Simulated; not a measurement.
# Si2Mg2O6, a composed functional: a self-consistent calculation at fixed positions

Program: an electronic-structure code (development build), plane waves with its own PAW datasets. The cell matches entry 9000851 of the Crystallography Open Database, at 0.995 times its volume per atom.

## Input

Lengths are in Å, energies in eV and positions fractional. Keys for the starting density, mixing and convergence are left out.

```yaml
crystal:
  lattice:
    - [2.360301, 4.088156, 0.0]
    - [-2.360301, 4.088156, 0.0]
    - [0.0, -2.725437, 4.512245]
  atoms:
    - { symbol: Si, position: [0.15768, 0.15768, 0.47304] }
    - { symbol: Si, position: [0.84232, 0.84232, 0.52696] }
    - { symbol: Mg, position: [0.3597, 0.3597, 0.0791] }
    - { symbol: Mg, position: [0.6403, 0.6403, 0.9209] }
    - { symbol: O, position: [0.56217, 0.95547, 0.72231] }
    - { symbol: O, position: [0.20467, 0.56217, 0.72231] }
    - { symbol: O, position: [0.95547, 0.20467, 0.72231] }
    - { symbol: O, position: [0.43783, 0.04453, 0.27769] }
    - { symbol: O, position: [0.79533, 0.43783, 0.27769] }
    - { symbol: O, position: [0.04453, 0.79533, 0.27769] }
kpoints:
  mp_grid: { grid: [3, 3, 3], shift: [0, 0, 0] }
magnetization:
  spin_polarized: false
scf:
  occupations: { method: fermi_dirac }
hamiltonian:
  pseudopotentials: { kind: paw }
  xc: { preset: r2scan0, exx: 0.395 }
basis:
  ecutwfc: 500
```

## Result

The hybrid ran on the mesh above. Its free energy and density were then corrected to a 5×5×4 mesh, by adding the change that an r2SCAN run showed between the two meshes.

- Free energy: -8552.2788 eV per cell, -855.2279 eV per atom (its zero depends on the PAW datasets)
- Valence electrons: 64
- k-points at the start of the run: 6
- Spin: not polarised

Electrons near each atom are the smooth valence density's integral over a sphere (radii in Å: Si 1.40, Mg 1.40, O 0.95). The spheres may overlap, only waves up to 11 Å⁻¹ are summed, and the values aren't ionic charges.

| Atom | Electrons |
|---|---|
| Si 1 | 6.28 |
| Si 2 | 6.28 |
| Mg 3 | 9.84 |
| Mg 4 | 9.84 |
| O 5 | 5.98 |
| O 6 | 5.98 |
| O 7 | 5.98 |
| O 8 | 5.98 |
| O 9 | 5.98 |
| O 10 | 5.98 |

Long-wave Fourier components of the smooth valence density, as its integral over the cell times exp(-iG·r), in electrons:

| h k l | d, Å | Re | Im |
|---|---|---|---|
| 0 0 1 | 4.512 | 4.91 | 0.00 |
| 0 1 0 | 3.914 | -4.94 | 0.00 |
| 1 0 0 | 3.914 | -4.94 | 0.00 |
| 1 1 -1 | 3.914 | -4.94 | 0.00 |
| 0 1 -1 | 3.499 | -7.39 | 0.00 |
| 1 1 0 | 3.499 | -7.39 | 0.00 |
| 1 0 -1 | 3.499 | -7.39 | 0.00 |
| 0 1 1 | 2.607 | -11.0 | 0.00 |
| 1 0 1 | 2.607 | -11.0 | 0.00 |
| 1 1 -2 | 2.607 | -11.0 | 0.00 |
| 1 2 -1 | 2.360 | 2.71 | 0.00 |
| 1 -1 0 | 2.360 | 2.71 | 0.00 |
| 2 1 -1 | 2.360 | 2.71 | 0.00 |
| 1 1 1 | 2.257 | 2.47 | 0.00 |

This state isn't known to be the ground state.
